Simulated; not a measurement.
# HoSi2Ru2, a composed functional: a self-consistent calculation at fixed positions

Program: an electronic-structure code (development build), plane waves with its own PAW datasets. The cell is a known structure type with other elements put in, at an estimated volume. It was generated, and needn't be a real material.

## Input

Lengths are in Å, energies in eV and positions fractional. Keys for the starting density, mixing and convergence are left out.

```yaml
crystal:
  lattice:
    - [0.0, 4.18448957, 0.0]
    - [4.18448957, 0.0, 0.0]
    - [2.09224428, 2.09224428, -4.76399642]
  atoms:
    - { symbol: Ho, position: [0.0, 0.0, 0.0], spin: 4.0 }
    - { symbol: Si, position: [0.378, 0.378, 0.244], spin: 0.0 }
    - { symbol: Si, position: [0.622, 0.622, 0.756], spin: 0.0 }
    - { symbol: Ru, position: [0.75, 0.25, 0.5], spin: 2.0 }
    - { symbol: Ru, position: [0.25, 0.75, 0.5], spin: 2.0 }
kpoints:
  mp_grid: { grid: [3, 3, 2], shift: [0, 0, 0] }
magnetization:
  spin_polarized: true
scf:
  occupations: { method: gaussian, width: 0.0219 }
  lower_state_search: full
hamiltonian:
  pseudopotentials: { kind: paw }
  xc: { preset: r2scan0, exx: 0.367 }
basis:
  ecutwfc: 500
```

## Result

The hybrid ran on the mesh above. Its free energy and density were then corrected to a 5×5×4 mesh, by adding the change that an r2SCAN run showed between the two meshes.

- Free energy: -24386.4775 eV per cell, -4877.2955 eV per atom (its zero depends on the PAW datasets)
- Valence electrons: 61
- Spin: collinear
- Total spin moment of the cell: about 4.7 μB

Electrons near each atom are the smooth valence density's integral over a sphere (radii in Å: Ho 1.40, Si 1.40, Ru 1.40). The spheres may overlap, only waves up to 11 Å⁻¹ are summed, and the values aren't ionic charges. The spin moments are the program's own, from other spheres that don't overlap.

| Atom | Electrons | Spin moment, μB |
|---|---|---|
| Ho 1 | 18.64 | 4.14 |
| Si 2 | 3.93 | 0.00 |
| Si 3 | 3.93 | 0.00 |
| Ru 4 | 15.45 | 0.12 |
| Ru 5 | 15.45 | 0.12 |

Long-wave Fourier components of the smooth valence density, as its integral over the cell times exp(-iG·r), in electrons:

| h k l | d, Å | Re | Im |
|---|---|---|---|
| 0 0 1 | 4.764 | -8.97 | 0.00 |
| 0 1 0 | 3.831 | 12.8 | 0.00 |
| 0 1 1 | 3.831 | 12.8 | 0.00 |
| 1 0 0 | 3.831 | 12.8 | 0.00 |
| 1 0 1 | 3.831 | 12.8 | 0.00 |
| 1 1 1 | 2.959 | -3.85 | 0.00 |
| 1 -1 0 | 2.959 | -3.86 | 0.00 |
| 0 1 2 | 2.530 | 12.5 | 0.00 |
| 0 1 -1 | 2.530 | 12.4 | 0.00 |
| 1 0 2 | 2.530 | 12.5 | 0.00 |
| 1 0 -1 | 2.530 | 12.4 | 0.00 |
| 1 1 0 | 2.514 | 27.6 | 0.00 |
| 1 1 2 | 2.514 | 27.7 | 0.00 |
| 1 -1 1 | 2.514 | 27.7 | 0.00 |

This state isn't known to be the ground state. A hybrid can settle in a wrong state on a partly filled d or f shell, so these values are doubtful.
